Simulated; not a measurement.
# O2Eu2Cl2, HSE06: a self-consistent calculation at fixed positions

Program: an electronic-structure code (development build), plane waves with its own PAW datasets. The cell matches entry 1542170 of the Crystallography Open Database, at 1.010 times its volume per atom.

## Input

Lengths are in Å, energies in eV and positions fractional. Keys for the starting density, mixing and convergence are left out.

```yaml
crystal:
  lattice:
    - [3.978064, 0.0, 0.0]
    - [0.0, 3.978064, 0.0]
    - [0.0, 0.0, 6.717737]
  atoms:
    - { symbol: O, position: [0.0, 0.0, 0.0] }
    - { symbol: O, position: [0.5, 0.5, 0.0] }
    - { symbol: Eu, position: [0.0, 0.5, 0.17] }
    - { symbol: Eu, position: [0.5, 0.0, 0.83] }
    - { symbol: Cl, position: [0.0, 0.5, 0.63] }
    - { symbol: Cl, position: [0.5, 0.0, 0.37] }
kpoints:
  mp_grid: { grid: [3, 3, 2], shift: [0, 0, 0] }
magnetization:
  spin_polarized: false
scf:
  occupations: { method: fermi_dirac }
hamiltonian:
  pseudopotentials: { kind: paw }
  xc: hse06
basis:
  ecutwfc: 420
```

## Result

The hybrid ran on the mesh above. Its free energy and density were then corrected to a 5×5×3 mesh, by adding the change that a PBE run showed between the two meshes.

- Free energy: -20829.8673 eV per cell, -3471.6446 eV per atom (its zero depends on the PAW datasets)
- Valence electrons: 60
- Spin: not polarised

Electrons near each atom are the smooth valence density's integral over a sphere (radii in Å: O 0.95, Eu 1.40, Cl 1.28). The spheres may overlap, only waves up to 11 Å⁻¹ are summed, and the values aren't ionic charges.

| Atom | Electrons |
|---|---|
| O 1 | 5.78 |
| O 2 | 5.78 |
| Eu 3 | 14.65 |
| Eu 4 | 14.65 |
| Cl 5 | 6.27 |
| Cl 6 | 6.27 |

Long-wave Fourier components of the smooth valence density, as its integral over the cell times exp(-iG·r), in electrons:

| h k l | d, Å | Re | Im |
|---|---|---|---|
| 0 0 1 | 6.718 | 17.3 | 0.00 |
| 0 1 1 | 3.423 | 0.00 | 12.4 |
| 0 1 -1 | 3.423 | 0.00 | -12.4 |
| 1 0 1 | 3.423 | 0.00 | -12.4 |
| 1 0 -1 | 3.423 | 0.00 | 12.4 |
| 0 0 2 | 3.359 | -1.81 | 0.00 |
| 1 1 0 | 2.813 | -15.5 | -0.01 |
| 1 -1 0 | 2.813 | -15.5 | 0.01 |
| 1 1 1 | 2.595 | 4.14 | -0.01 |
| 1 1 -1 | 2.595 | 4.13 | 0.00 |
| 1 -1 1 | 2.595 | 4.14 | 0.01 |
| 1 -1 -1 | 2.595 | 4.13 | 0.00 |
| 0 1 2 | 2.566 | 0.00 | 19.2 |
| 0 1 -2 | 2.566 | 0.00 | -19.2 |

This state isn't known to be the ground state.
